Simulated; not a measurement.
# CsHgF3, PBE: a self-consistent calculation at fixed positions

Program: an electronic-structure code (development build), plane waves with its own PAW datasets. The cell is strained, with displaced atoms. It was generated, and needn't be a real material.

## Input

Lengths are in Å, energies in eV and positions fractional. Keys for the starting density, mixing and convergence are left out.

```yaml
crystal:
  lattice:
    - [4.49774, -0.000969, 0.021205]
    - [-0.000969, 4.467434, -0.019876]
    - [0.021205, -0.019876, 4.551882]
  atoms:
    - { symbol: Cs, position: [0.995319, 0.975092, 0.012761] }
    - { symbol: Hg, position: [0.535984, 0.53699, 0.540646] }
    - { symbol: F, position: [0.995856, 0.526133, 0.555194] }
    - { symbol: F, position: [0.521902, 0.97232, 0.462199] }
    - { symbol: F, position: [0.452489, 0.529271, 0.052097] }
kpoints:
  mp_grid: { grid: [4, 4, 4], shift: [0.5, 0.0, 0.0] }
magnetization:
  spin_polarized: false
scf:
  occupations: { method: fermi_dirac, width: 0.0125 }
  lower_state_search: "off"
hamiltonian:
  pseudopotentials: { kind: paw }
  xc: pbe
basis:
  ecutwfc: 420
```

## Result

- Free energy: -21909.9551 eV per cell, -4381.9910 eV per atom (its zero depends on the PAW datasets)
- Energy extrapolated to zero smearing: -21909.9551 eV per cell
- Valence electrons: 50
- k-points at the start of the run: 32
- Spin: not polarised

Electrons near each atom are the smooth valence density's integral over a sphere (radii in Å: Cs 1.40, Hg 1.40, F 0.96). The spheres may overlap, only waves up to 11 Å⁻¹ are summed, and the values aren't ionic charges.

| Atom | Electrons |
|---|---|
| Cs 1 | 6.71 |
| Hg 2 | 18.65 |
| F 3 | 6.70 |
| F 4 | 6.72 |
| F 5 | 6.67 |

Long-wave Fourier components of the smooth valence density, as the integral over the cell of the density times exp(-iG·r), in electrons:

| h k l | d, Å | Re | Im |
|---|---|---|---|
| 0 0 1 | 4.552 | -16.1 | 2.19 |
| 1 0 0 | 4.498 | -16.1 | 2.85 |
| 0 1 0 | 4.467 | -16.4 | 7.74 |
| 1 0 1 | 3.214 | 9.60 | -3.73 |
| 0 1 -1 | 3.202 | 10.7 | 1.72 |
| 1 0 -1 | 3.184 | 11.8 | -6.72 |
| 0 1 1 | 3.174 | 9.62 | -8.11 |
| 1 -1 0 | 3.170 | 10.4 | 2.95 |
| 1 1 0 | 3.169 | 9.32 | -3.89 |
| 1 -1 1 | 2.617 | 6.44 | 1.95 |
| 1 1 1 | 2.601 | 8.04 | 5.36 |
| 1 1 -1 | 2.600 | 5.69 | 4.92 |
| 1 -1 -1 | 2.586 | 3.59 | 0.67 |
| 0 0 2 | 2.276 | 20.6 | -8.45 |

This state isn't known to be the ground state.
